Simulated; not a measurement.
# N4Zn4O2, r2SCAN: a self-consistent calculation at fixed positions

Program: an electronic-structure code (development build), plane waves with its own PAW datasets. The cell is a known structure type with other elements put in, at an estimated volume, with no exact symmetry. It was generated, and needn't be a real material.

## Input

Lengths are in Å, energies in eV and positions fractional. Keys for the starting density, mixing and convergence are left out.

```yaml
crystal:
  lattice:
    - [-2.73414951, 2.73529097, 3.38100597]
    - [2.76521725, -2.81167731, 3.46787109]
    - [2.76338337, 2.84091117, -3.44275601]
  atoms:
    - { symbol: "N", position: [0.339926, 0.835448, 0.163487] }
    - { symbol: "N", position: [0.894598, 0.708192, 0.551493] }
    - { symbol: "N", position: [0.680227, 0.144631, 0.843491] }
    - { symbol: "N", position: [0.156364, 0.350086, 0.507639] }
    - { symbol: Zn, position: [0.900104, 0.398044, 0.273944] }
    - { symbol: Zn, position: [0.407939, 0.136694, 0.504883] }
    - { symbol: Zn, position: [0.14941, 0.656841, 0.783755] }
    - { symbol: Zn, position: [0.614995, 0.868149, 0.492875] }
    - { symbol: O, position: [0.244962, 0.250994, 0.993351] }
    - { symbol: O, position: [0.757711, 0.763572, 0.000461] }
kpoints:
  mp_grid: { grid: [4, 4, 5], shift: [0.0, 0.5, 0.0] }
magnetization:
  spin_polarized: false
scf:
  occupations: { method: fermi_dirac, width: 0.0431 }
  lower_state_search: "off"
hamiltonian:
  pseudopotentials: { kind: paw }
  xc: r2scan
basis:
  ecutwfc: 500
```

## Result

- Free energy: -15946.4567 eV per cell, -1594.6457 eV per atom (its zero depends on the PAW datasets)
- Energy extrapolated to zero smearing: -15946.4268 eV per cell
- Valence electrons: 80
- k-points at the start of the run: 40
- Spin: not polarised

Electrons near each atom are the smooth valence density's integral over a sphere (radii in Å: N 1.02, Zn 1.40, O 0.95). The spheres may overlap, only waves up to 11 Å⁻¹ are summed, and the values aren't ionic charges.

| Atom | Electrons |
|---|---|
| N 1 | 5.66 |
| N 2 | 5.47 |
| N 3 | 5.27 |
| N 4 | 5.43 |
| Zn 5 | 14.41 |
| Zn 6 | 13.77 |
| Zn 7 | 15.13 |
| Zn 8 | 14.31 |
| O 9 | 5.29 |
| O 10 | 5.29 |

Long-wave Fourier components of the smooth valence density, as its integral over the cell times exp(-iG·r), in electrons:

| h k l | d, Å | Re | Im |
|---|---|---|---|
| 0 1 -1 | 4.371 | 1.71 | 0.19 |
| 0 1 0 | 4.321 | 1.40 | 3.05 |
| 1 0 -1 | 4.282 | 1.12 | -1.83 |
| 1 0 0 | 4.277 | 0.20 | -1.71 |
| 0 0 1 | 3.947 | -11.6 | 1.31 |
| 1 -1 0 | 3.905 | -15.0 | 1.22 |
| 1 1 -1 | 3.424 | 40.5 | -4.56 |
| 1 -1 1 | 2.788 | 4.72 | 1.25 |
| 1 -1 -1 | 2.764 | 2.02 | -0.49 |
| 0 2 -1 | 2.603 | -24.6 | 1.94 |
| 1 1 -2 | 2.598 | -24.8 | 2.34 |
| 1 1 0 | 2.575 | -25.1 | 3.48 |
| 2 0 -1 | 2.546 | -30.9 | 3.20 |
| 0 1 -2 | 2.360 | 11.7 | 0.49 |

This state isn't known to be the ground state.
